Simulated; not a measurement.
# NiCl3, r2SCAN: a self-consistent calculation at fixed positions

Program: an electronic-structure code (development build), plane waves with its own PAW datasets. The system is an isolated atom, molecule or cluster in a periodic box.

## Input

Lengths are in Å, energies in eV and positions fractional. Keys for the starting density, mixing and convergence are left out.

```yaml
crystal:
  lattice:
    - [15.25187, 0.0, 0.0]
    - [0.0, 15.25187, 0.0]
    - [0.0, 0.0, 15.25187]
  atoms:
    - { symbol: Ni, position: [0.5, 0.5, 0.5], spin: 2 }
    - { symbol: Cl, position: [0.623371395, 0.5, 0.550683043] }
    - { symbol: Cl, position: [0.438314303, 0.606842762, 0.550683043] }
    - { symbol: Cl, position: [0.438314303, 0.393157238, 0.550683043] }
kpoints:
  mp_grid: { grid: [1, 1, 1], shift: [0.0, 0.0, 0.0] }
magnetization:
  spin_polarized: true
scf:
  occupations: { method: gaussian, width: 0.035 }
hamiltonian:
  pseudopotentials: { kind: paw }
  xc: r2scan
basis:
  ecutwfc: 500
```

## Result

- Free energy: -9096.7244 eV per cell, -2274.1811 eV per atom (its zero depends on the PAW datasets)
- Energy extrapolated to zero smearing: -9096.7244 eV per cell
- Valence electrons: 39
- k-points at the start of the run: 1
- Spin: collinear
- Total spin moment of the cell: about 3.0 μB

Electrons near each atom are the smooth valence density's integral over a sphere (radii in Å: Ni 1.38, Cl 1.28). The spheres may overlap, only waves up to 11 Å⁻¹ are summed, and the values aren't ionic charges. The spin moments are the program's own, from other spheres that don't overlap.

| Atom | Electrons | Spin moment, μB |
|---|---|---|
| Ni 1 | 17.99 | 1.66 |
| Cl 2 | 6.24 | 0.27 |
| Cl 3 | 6.25 | 0.25 |
| Cl 4 | 6.25 | 0.25 |

Long-wave Fourier components of the smooth valence density, as its integral over the cell times exp(-iG·r), in electrons:

| h k l | d, Å | Re | Im |
|---|---|---|---|
| 0 0 1 | 15.252 | -37.1 | 6.53 |
| 0 1 0 | 15.252 | -35.2 | 0.00 |
| 1 0 0 | 15.252 | -35.2 | -0.39 |
| 0 1 1 | 10.785 | 33.6 | -5.45 |
| 0 1 -1 | 10.785 | 33.6 | 5.45 |
| 1 0 1 | 10.785 | 33.7 | -5.09 |
| 1 0 -1 | 10.785 | 33.5 | 5.81 |
| 1 1 0 | 10.785 | 31.7 | -0.71 |
| 1 -1 0 | 10.785 | 31.7 | -0.71 |
| 1 1 1 | 8.806 | -30.2 | 5.14 |
| 1 1 -1 | 8.806 | -30.6 | -3.83 |
| 1 -1 1 | 8.806 | -30.2 | 5.14 |
| 1 -1 -1 | 8.806 | -30.6 | -3.83 |
| 0 0 2 | 7.626 | 32.1 | -11.4 |

This state isn't known to be the ground state.
